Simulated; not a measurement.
# P4B4, r2SCAN: a self-consistent calculation at fixed positions

Program: an electronic-structure code (development build), plane waves with its own PAW datasets. The cell is a crystal's, with a point defect. It was generated, and needn't be a real material.

## Input

Lengths are in Å, energies in eV and positions fractional. Keys for the starting density, mixing and convergence are left out.

```yaml
crystal:
  lattice:
    - [-2.357925, 0.027733, 2.387968]
    - [2.259002, -4.363562, 2.233579]
    - [2.232481, 4.392508, 2.317991]
  atoms:
    - { symbol: P, position: [0.032467, 0.978741, 0.971006] }
    - { symbol: B, position: [0.002441, 0.4707, 0.453554] }
    - { symbol: B, position: [0.540751, 0.035667, 0.492917] }
    - { symbol: B, position: [0.431954, 0.505155, 0.049189] }
    - { symbol: B, position: [0.97554, 0.094158, 0.343627] }
    - { symbol: P, position: [0.917856, 0.668409, 0.906047] }
    - { symbol: P, position: [0.470387, 0.115168, 0.871855] }
    - { symbol: P, position: [0.504303, 0.622613, 0.352474] }
kpoints:
  mp_grid: { grid: [5, 4, 4], shift: [0.0, 0.5, 0.5] }
magnetization:
  spin_polarized: false
scf:
  occupations: { method: methfessel_paxton, width: 0.0159 }
  lower_state_search: "off"
hamiltonian:
  pseudopotentials: { kind: paw }
  xc: r2scan
basis:
  ecutwfc: 500
```

## Result

- Free energy: -3653.7699 eV per cell, -456.7212 eV per atom (its zero depends on the PAW datasets)
- Energy extrapolated to zero smearing: -3653.7698 eV per cell
- Valence electrons: 32
- k-points at the start of the run: 40
- Spin: not polarised

Electrons near each atom are the smooth valence density's integral over a sphere (radii in Å: P 1.39, B 1.15). The spheres may overlap, only waves up to 11 Å⁻¹ are summed, and the values aren't ionic charges.

| Atom | Electrons |
|---|---|
| P 1 | 6.57 |
| B 2 | 2.79 |
| B 3 | 2.91 |
| B 4 | 3.39 |
| B 5 | 3.00 |
| P 6 | 5.58 |
| P 7 | 5.66 |
| P 8 | 5.49 |

Long-wave Fourier components of the smooth valence density, as its integral over the cell times exp(-iG·r), in electrons:

| h k l | d, Å | Re | Im |
|---|---|---|---|
| 0 0 1 | 5.186 | 2.96 | -1.17 |
| 0 1 0 | 5.141 | 1.47 | 1.50 |
| 0 1 -1 | 4.377 | 1.14 | -1.24 |
| 1 0 0 | 3.355 | -0.05 | 0.19 |
| 0 1 1 | 3.197 | 1.07 | 3.02 |
| 1 0 1 | 2.844 | 0.69 | -0.56 |
| 1 1 0 | 2.810 | 0.10 | 0.77 |
| 1 -1 0 | 2.809 | 1.36 | -0.54 |
| 1 0 -1 | 2.791 | 0.80 | -1.14 |
| 1 -1 1 | 2.685 | 6.23 | -5.02 |
| 0 1 -2 | 2.664 | 0.70 | -0.76 |
| 0 2 -1 | 2.646 | 0.03 | 1.04 |
| 1 1 -1 | 2.641 | 3.39 | 4.66 |
| 0 0 2 | 2.593 | 3.65 | 5.10 |

This state isn't known to be the ground state.
